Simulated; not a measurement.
# Li2P2H4O4, LDA: a self-consistent calculation at fixed positions

Program: an electronic-structure code (development build), plane waves with its own PAW datasets. The cell is strained, with displaced atoms. It was generated, and needn't be a real material.

## Input

Lengths are in Å, energies in eV and positions fractional. Keys for the starting density, mixing and convergence are left out.

```yaml
crystal:
  lattice:
    - [-0.004096, 5.325257, 0.026383]
    - [4.571971, -2.666236, -0.021218]
    - [2.013432, -0.03245, -6.273557]
  atoms:
    - { symbol: Li, position: [0.225576, 0.980387, 0.998475] }
    - { symbol: Li, position: [0.769205, 0.990935, 0.01031] }
    - { symbol: P, position: [0.82417, 0.625105, 0.755046] }
    - { symbol: P, position: [0.163905, 0.409341, 0.255561] }
    - { symbol: H, position: [0.653428, 0.707788, 0.581629] }
    - { symbol: H, position: [0.947979, 0.282802, 0.425708] }
    - { symbol: H, position: [0.341626, 0.347662, 0.416593] }
    - { symbol: H, position: [0.022267, 0.684777, 0.582046] }
    - { symbol: O, position: [0.923138, 0.828366, 0.844746] }
    - { symbol: O, position: [0.101117, 0.218582, 0.137876] }
    - { symbol: O, position: [0.667534, 0.29717, 0.820076] }
    - { symbol: O, position: [0.33538, 0.713812, 0.141097] }
kpoints:
  mp_grid: { grid: [4, 4, 3], shift: [0.0, 0.0, 0.0] }
magnetization:
  spin_polarized: false
scf:
  occupations: { method: fermi_dirac, width: 0.0179 }
  lower_state_search: "off"
hamiltonian:
  pseudopotentials: { kind: paw }
  xc: lda
basis:
  ecutwfc: 420
```

## Result

- Free energy: -4138.5346 eV per cell, -344.8779 eV per atom (its zero depends on the PAW datasets)
- Energy extrapolated to zero smearing: -4138.5346 eV per cell
- Valence electrons: 44
- k-points at the start of the run: 26
- Spin: not polarised

Electrons near each atom are the smooth valence density's integral over a sphere (radii in Å: Li 1.40, P 1.39, H 0.66, O 0.95). The spheres may overlap, only waves up to 11 Å⁻¹ are summed, and the values aren't ionic charges.

| Atom | Electrons |
|---|---|
| Li 1 | 3.74 |
| Li 2 | 3.42 |
| P 3 | 9.90 |
| P 4 | 9.73 |
| H 5 | 0.69 |
| H 6 | 0.78 |
| H 7 | 0.73 |
| H 8 | 0.77 |
| O 9 | 6.26 |
| O 10 | 6.11 |
| O 11 | 5.96 |
| O 12 | 6.08 |

Long-wave Fourier components of the smooth valence density, as its integral over the cell times exp(-iG·r), in electrons:

| h k l | d, Å | Re | Im |
|---|---|---|---|
| 0 0 1 | 6.270 | 14.5 | 1.06 |
| 1 0 0 | 4.545 | 7.77 | -0.47 |
| 1 -1 0 | 4.538 | 3.15 | 0.87 |
| 0 1 0 | 4.349 | -0.36 | 0.48 |
| 0 1 1 | 4.234 | 1.96 | 1.78 |
| 1 -1 -1 | 4.012 | -16.3 | -0.07 |
| 1 0 1 | 3.978 | -14.3 | -1.32 |
| 1 0 -1 | 3.439 | 17.6 | -1.73 |
| 1 -1 1 | 3.413 | 16.0 | 1.63 |
| 0 1 -1 | 3.149 | 8.45 | -0.24 |
| 0 0 2 | 3.135 | -4.61 | -1.29 |
| 0 1 2 | 3.021 | 7.79 | 1.80 |
| 1 -1 -2 | 2.811 | -9.08 | 0.83 |
| 1 0 2 | 2.786 | -10.5 | -1.29 |

This state isn't known to be the ground state.
